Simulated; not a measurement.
# Fe4P4, r2SCAN: a self-consistent calculation at fixed positions

Program: an electronic-structure code (development build), plane waves with its own PAW datasets. The cell matches entry 9017753 of the Crystallography Open Database, at 0.970 times its volume per atom.

## Input

Lengths are in Å, energies in eV and positions fractional. Keys for the starting density, mixing and convergence are left out.

```yaml
crystal:
  lattice:
    - [5.04661768, 0.0, 0.0]
    - [0.0, 3.21760229, 0.0]
    - [0.0, 0.0, 5.63649493]
  atoms:
    - { symbol: Fe, position: [0.0015, 0.25, 0.2007] }
    - { symbol: Fe, position: [0.4985, 0.75, 0.7007] }
    - { symbol: Fe, position: [0.5015, 0.25, 0.2993] }
    - { symbol: Fe, position: [0.9985, 0.75, 0.7993] }
    - { symbol: P, position: [0.1926, 0.25, 0.5775] }
    - { symbol: P, position: [0.3074, 0.75, 0.0775] }
    - { symbol: P, position: [0.6926, 0.25, 0.9225] }
    - { symbol: P, position: [0.8074, 0.75, 0.4225] }
kpoints:
  mp_grid: { grid: [4, 6, 3], shift: [0.0, 0.5, 0.0] }
magnetization:
  spin_polarized: false
scf:
  occupations: { method: fermi_dirac }
  lower_state_search: "off"
hamiltonian:
  pseudopotentials: { kind: paw }
  xc: r2scan
basis:
  ecutwfc: 500
```

## Result

- Free energy: -20983.1475 eV per cell, -2622.8934 eV per atom (its zero depends on the PAW datasets)
- Energy extrapolated to zero smearing: -20983.0142 eV per cell
- Valence electrons: 84
- k-points at the start of the run: 18
- Spin: not polarised

Electrons near each atom are the smooth valence density's integral over a sphere (radii in Å: Fe 1.40, P 1.39). The spheres may overlap, only waves up to 11 Å⁻¹ are summed, and the values aren't ionic charges.

| Atom | Electrons |
|---|---|
| Fe 1 | 16.63 |
| Fe 2 | 16.63 |
| Fe 3 | 16.63 |
| Fe 4 | 16.63 |
| P 5 | 5.20 |
| P 6 | 5.20 |
| P 7 | 5.20 |
| P 8 | 5.20 |

Long-wave Fourier components of the smooth valence density, as its integral over the cell times exp(-iG·r), in electrons:

| h k l | d, Å | Re | Im |
|---|---|---|---|
| 1 0 1 | 3.760 | 12.4 | 0.00 |
| 1 0 -1 | 3.760 | 12.4 | 0.00 |
| 0 0 2 | 2.818 | -32.8 | 0.00 |
| 0 1 1 | 2.794 | -39.3 | 0.00 |
| 0 1 -1 | 2.794 | 39.3 | 0.00 |
| 2 0 0 | 2.523 | 37.8 | 0.00 |
| 1 0 2 | 2.461 | -3.24 | 0.00 |
| 1 0 -2 | 2.461 | 3.24 | 0.00 |
| 1 1 1 | 2.445 | 3.14 | 0.00 |
| 1 1 -1 | 2.445 | 3.14 | 0.00 |
| 1 -1 1 | 2.445 | -3.14 | 0.00 |
| 1 -1 -1 | 2.445 | -3.14 | 0.00 |
| 2 0 1 | 2.303 | 0.35 | 0.00 |
| 2 0 -1 | 2.303 | -0.35 | 0.00 |

This state isn't known to be the ground state.
